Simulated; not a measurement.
# Se6Eu2Cs2, PBE +U: a self-consistent calculation at fixed positions

Program: an electronic-structure code (development build), plane waves with its own PAW datasets. The cell is a known structure type with other elements put in, at an estimated volume. It was generated, and needn't be a real material.

## Input

Lengths are in Å, energies in eV and positions fractional. Keys for the starting density, mixing and convergence are left out.

```yaml
crystal:
  lattice:
    - [7.5372194, 0.0, 0.0]
    - [-3.7686097, 6.52742716, 0.0]
    - [0.0, 0.0, 6.19897888]
  atoms:
    - { symbol: Se, position: [0.1611, 0.8389, 0.25] }
    - { symbol: Se, position: [0.3222, 0.1611, 0.75] }
    - { symbol: Se, position: [0.1611, 0.3222, 0.25] }
    - { symbol: Se, position: [0.8389, 0.1611, 0.75] }
    - { symbol: Se, position: [0.6778, 0.8389, 0.25] }
    - { symbol: Se, position: [0.8389, 0.6778, 0.75] }
    - { symbol: Eu, position: [0.0, 0.0, 0.0] }
    - { symbol: Eu, position: [0.0, 0.0, 0.5] }
    - { symbol: Cs, position: [0.3333, 0.6667, 0.75] }
    - { symbol: Cs, position: [0.6666, 0.3333, 0.25] }
kpoints:
  mp_grid: { grid: [3, 3, 3], shift: [0.0, 0.0, 0.5] }
magnetization:
  spin_polarized: true
scf:
  occupations: { method: fermi_dirac }
hamiltonian:
  pseudopotentials: { kind: paw }
  xc: pbe
  hubbard:
    projectors: all-electron-ortho-atomic
    sites: [{ species: Eu, l: f, u_eff: 3.13 }]
basis:
  ecutwfc: 420
```

## Result

- Free energy: -61693.2448 eV per cell, -6169.3245 eV per atom (its zero depends on the PAW datasets)
- Energy extrapolated to zero smearing: -61693.0973 eV per cell
- Valence electrons: 148
- k-points at the start of the run: 8
- Spin: collinear
- Total spin moment of the cell: about 11.4 μB

Electrons near each atom are the smooth valence density's integral over a sphere (radii in Å: Se 1.40, Eu 1.40, Cs 1.40). The spheres may overlap, only waves up to 11 Å⁻¹ are summed, and the values aren't ionic charges. The spin moments are the program's own, from other spheres that don't overlap.

| Atom | Electrons | Spin moment, μB |
|---|---|---|
| Se 1 | 15.04 | -0.17 |
| Se 2 | 15.04 | -0.17 |
| Se 3 | 15.04 | -0.17 |
| Se 4 | 15.04 | -0.17 |
| Se 5 | 15.04 | -0.17 |
| Se 6 | 15.04 | -0.17 |
| Eu 7 | 15.33 | 6.30 |
| Eu 8 | 15.33 | 6.30 |
| Cs 9 | 6.74 | -0.01 |
| Cs 10 | 6.74 | -0.01 |

Long-wave Fourier components of the smooth valence density, as its integral over the cell times exp(-iG·r), in electrons:

| h k l | d, Å | Re | Im |
|---|---|---|---|
| 0 1 0 | 6.527 | 40.7 | 0.00 |
| 1 0 0 | 6.527 | 40.7 | 0.00 |
| 1 -1 0 | 6.527 | 40.7 | 0.00 |
| 0 1 1 | 4.495 | 12.0 | 0.00 |
| 0 1 -1 | 4.495 | -12.0 | 0.00 |
| 1 0 1 | 4.495 | -12.0 | 0.00 |
| 1 0 -1 | 4.495 | 12.0 | 0.00 |
| 1 -1 1 | 4.495 | 12.0 | 0.00 |
| 1 -1 -1 | 4.495 | -12.0 | 0.00 |
| 1 1 0 | 3.769 | 7.30 | 0.00 |
| 1 -2 0 | 3.769 | 7.30 | 0.00 |
| 2 -1 0 | 3.769 | 7.30 | 0.01 |
| 0 2 0 | 3.264 | -16.9 | 0.00 |
| 2 0 0 | 3.264 | -16.9 | 0.00 |

This state isn't known to be the ground state.
